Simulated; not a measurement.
# Ba2Al2Ge2H2, PBE: a self-consistent calculation at fixed positions

Program: an electronic-structure code (development build), plane waves with its own PAW datasets. The cell is strained, with displaced atoms. It was generated, and needn't be a real material.

## Input

Lengths are in Å, energies in eV and positions fractional. Keys for the starting density, mixing and convergence are left out.

```yaml
crystal:
  lattice:
    - [6.363243, 3.668831, -0.025754]
    - [-2.116932, 3.661645, -0.009579]
    - [-0.009709, -0.018884, 5.089609]
  atoms:
    - { symbol: Ba, position: [0.997155, 0.004865, 0.005049] }
    - { symbol: Ba, position: [0.492757, 0.494259, 0.00162] }
    - { symbol: Al, position: [0.338193, 0.012583, 0.54403] }
    - { symbol: Al, position: [0.828999, 0.516826, 0.530148] }
    - { symbol: Ge, position: [0.168935, 0.498904, 0.461708] }
    - { symbol: Ge, position: [0.670494, 0.987139, 0.465549] }
    - { symbol: H, position: [0.334125, 0.998713, 0.868194] }
    - { symbol: H, position: [0.837185, 0.495174, 0.869737] }
kpoints:
  mp_grid: { grid: [3, 4, 4], shift: [0.5, 0.0, 0.5] }
magnetization:
  spin_polarized: false
scf:
  occupations: { method: gaussian, width: 0.0112 }
  lower_state_search: "off"
hamiltonian:
  pseudopotentials: { kind: paw }
  xc: pbe
basis:
  ecutwfc: 420
```

## Result

- Free energy: -21599.6038 eV per cell, -2699.9505 eV per atom (its zero depends on the PAW datasets)
- Energy extrapolated to zero smearing: -21599.6038 eV per cell
- Valence electrons: 56
- k-points at the start of the run: 24
- Spin: not polarised

Electrons near each atom are the smooth valence density's integral over a sphere (radii in Å: Ba 1.40, Al 1.40, Ge 1.40, H 0.66). The spheres may overlap, only waves up to 11 Å⁻¹ are summed, and the values aren't ionic charges.

| Atom | Electrons |
|---|---|
| Ba 1 | 7.43 |
| Ba 2 | 7.43 |
| Al 3 | 2.37 |
| Al 4 | 2.34 |
| Ge 5 | 13.16 |
| Ge 6 | 13.22 |
| H 7 | 0.72 |
| H 8 | 0.70 |

Long-wave Fourier components of the smooth valence density, as its integral over the cell times exp(-iG·r), in electrons:

| h k l | d, Å | Re | Im |
|---|---|---|---|
| 1 0 0 | 7.345 | 0.03 | -0.11 |
| 0 0 1 | 5.090 | -12.6 | -3.65 |
| 0 1 0 | 4.229 | -0.03 | 0.50 |
| 1 0 -1 | 4.197 | 0.14 | 0.02 |
| 1 0 1 | 4.170 | -0.13 | -0.64 |
| 2 0 0 | 3.672 | -3.97 | -14.6 |
| 1 -1 0 | 3.667 | -1.97 | 16.6 |
| 1 1 0 | 3.663 | -3.92 | 15.8 |
| 0 1 -1 | 3.260 | -0.20 | -1.26 |
| 0 1 1 | 3.246 | 0.13 | -0.80 |
| 2 0 -1 | 2.988 | 21.8 | 14.9 |
| 1 1 -1 | 2.984 | 11.7 | -17.4 |
| 1 -1 1 | 2.976 | 20.1 | -15.6 |
| 1 -1 -1 | 2.975 | 9.85 | -17.8 |

This state isn't known to be the ground state.
